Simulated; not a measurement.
# Ni2MnSb, r2SCAN: a self-consistent calculation at fixed positions

Program: an electronic-structure code (development build), plane waves with its own PAW datasets. The cell matches entry 1538636 of the Crystallography Open Database, at 0.969 times its volume per atom.

## Input

Lengths are in Å, energies in eV and positions fractional. Keys for the starting density, mixing and convergence are left out.

```yaml
crystal:
  lattice:
    - [0.0, 2.98153092, 2.98153092]
    - [2.98153092, 0.0, 2.98153092]
    - [2.98153092, 2.98153092, 0.0]
  atoms:
    - { symbol: Ni, position: [0.25, 0.25, 0.25] }
    - { symbol: Ni, position: [0.75, 0.75, 0.75] }
    - { symbol: Mn, position: [0.0, 0.0, 0.0] }
    - { symbol: Sb, position: [0.5, 0.5, 0.5] }
kpoints:
  mp_grid: { grid: [5, 5, 5], shift: [0.0, 0.0, 0.0] }
magnetization:
  spin_polarized: false
scf:
  occupations: { method: fermi_dirac, width: 0.1059 }
  lower_state_search: "off"
hamiltonian:
  pseudopotentials: { kind: paw }
  xc: r2scan
basis:
  ecutwfc: 500
```

## Result

- Free energy: -22092.1658 eV per cell, -5523.0414 eV per atom (its zero depends on the PAW datasets)
- Energy extrapolated to zero smearing: -22092.0313 eV per cell
- Valence electrons: 66
- k-points at the start of the run: 10
- Spin: not polarised

Electrons near each atom are the smooth valence density's integral over a sphere (radii in Å: Ni 1.38, Mn 1.40, Sb 1.40). The spheres may overlap, only waves up to 11 Å⁻¹ are summed, and the values aren't ionic charges.

| Atom | Electrons |
|---|---|
| Ni 1 | 17.99 |
| Ni 2 | 17.99 |
| Mn 3 | 14.65 |
| Sb 4 | 13.46 |

Long-wave Fourier components of the smooth valence density, as its integral over the cell times exp(-iG·r), in electrons:

| h k l | d, Å | Re | Im |
|---|---|---|---|
| 0 0 1 | 3.443 | 1.45 | 0.00 |
| 0 1 0 | 3.443 | 1.45 | 0.00 |
| 1 0 0 | 3.443 | 1.45 | 0.00 |
| 1 1 1 | 3.443 | 1.45 | 0.00 |
| 0 1 1 | 2.982 | -8.06 | 0.00 |
| 1 0 1 | 2.982 | -8.06 | 0.00 |
| 1 1 0 | 2.982 | -8.06 | 0.00 |
| 0 1 -1 | 2.108 | 36.0 | 0.00 |
| 1 0 -1 | 2.108 | 36.0 | 0.00 |
| 1 1 2 | 2.108 | 36.0 | 0.00 |
| 1 2 1 | 2.108 | 36.0 | 0.00 |
| 1 -1 0 | 2.108 | 36.0 | 0.00 |
| 2 1 1 | 2.108 | 36.0 | 0.00 |
| 0 1 2 | 1.798 | 1.55 | 0.00 |

This state isn't known to be the ground state.
